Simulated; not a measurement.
# Pb2Tl4Hf2B8, LDA: a self-consistent calculation at fixed positions

Program: an electronic-structure code (development build), plane waves with its own PAW datasets. The cell is a known structure type with other elements put in, at an estimated volume. It was generated, and needn't be a real material.

## Input

Lengths are in Å, energies in eV and positions fractional. Keys for the starting density, mixing and convergence are left out.

```yaml
crystal:
  lattice:
    - [0.0, 7.382932, 0.0]
    - [6.948949, -3.691466, 0.0]
    - [1.990568, 0.0, -5.741624]
  atoms:
    - { symbol: Pb, position: [0.62245, 0.0, 0.75] }
    - { symbol: Pb, position: [0.37755, 0.0, 0.25] }
    - { symbol: Tl, position: [0.62211, 0.4962, 0.77141] }
    - { symbol: Tl, position: [0.12591, 0.5038, 0.72859] }
    - { symbol: Tl, position: [0.37789, 0.5038, 0.22859] }
    - { symbol: Tl, position: [0.87409, 0.4962, 0.27141] }
    - { symbol: Hf, position: [0.12311, 0.0, 0.75] }
    - { symbol: Hf, position: [0.87689, 0.0, 0.25] }
    - { symbol: B, position: [0.20173, 0.19744, 0.99644] }
    - { symbol: B, position: [0.00429, 0.80256, 0.50356] }
    - { symbol: B, position: [0.79827, 0.80256, 0.00356] }
    - { symbol: B, position: [0.99571, 0.19744, 0.49644] }
    - { symbol: B, position: [0.45103, 0.21746, 0.5331] }
    - { symbol: B, position: [0.23357, 0.78254, 0.9669] }
    - { symbol: B, position: [0.54897, 0.78254, 0.4669] }
    - { symbol: B, position: [0.76643, 0.21746, 0.0331] }
kpoints:
  mp_grid: { grid: [3, 3, 3], shift: [0.0, 0.0, 0.0] }
magnetization:
  spin_polarized: false
scf:
  occupations: { method: cold, width: 0.1021 }
  lower_state_search: "off"
hamiltonian:
  pseudopotentials: { kind: paw }
  xc: lda
basis:
  ecutwfc: 420
```

## Result

- Free energy: -99922.5747 eV per cell, -6245.1609 eV per atom (its zero depends on the PAW datasets)
- Energy extrapolated to zero smearing: -99922.5744 eV per cell
- Valence electrons: 156
- k-points at the start of the run: 10
- Spin: not polarised

Electrons near each atom are the smooth valence density's integral over a sphere (radii in Å: Pb 1.40, Tl 1.40, Hf 1.40, B 1.15). The spheres may overlap, only waves up to 11 Å⁻¹ are summed, and the values aren't ionic charges.

| Atom | Electrons |
|---|---|
| Pb 1 | 12.08 |
| Pb 2 | 12.08 |
| Tl 3 | 11.24 |
| Tl 4 | 11.24 |
| Tl 5 | 11.24 |
| Tl 6 | 11.24 |
| Hf 7 | 24.31 |
| Hf 8 | 24.31 |
| B 9 | 2.44 |
| B 10 | 2.44 |
| B 11 | 2.44 |
| B 12 | 2.44 |
| B 13 | 2.37 |
| B 14 | 2.37 |
| B 15 | 2.37 |
| B 16 | 2.37 |

Long-wave Fourier components of the smooth valence density, as its integral over the cell times exp(-iG·r), in electrons:

| h k l | d, Å | Re | Im |
|---|---|---|---|
| 0 1 0 | 6.566 | 31.8 | 0.00 |
| 1 0 0 | 6.436 | 18.4 | 0.00 |
| 1 -1 0 | 6.436 | 18.4 | 0.00 |
| 1 0 1 | 4.673 | 14.9 | 0.00 |
| 1 -1 -1 | 4.673 | -14.9 | 0.00 |
| 1 0 -1 | 3.979 | -18.7 | 0.00 |
| 1 -1 1 | 3.979 | 18.7 | 0.00 |
| 1 1 0 | 3.765 | 16.3 | 0.00 |
| 1 -2 0 | 3.765 | 16.3 | 0.00 |
| 2 -1 0 | 3.692 | 0.25 | 0.00 |
| 1 1 1 | 3.656 | 17.6 | 0.00 |
| 1 -2 -1 | 3.656 | -17.6 | 0.00 |
| 0 2 0 | 3.283 | 73.0 | 0.00 |
| 2 0 0 | 3.218 | 1.82 | 0.00 |

This state isn't known to be the ground state.
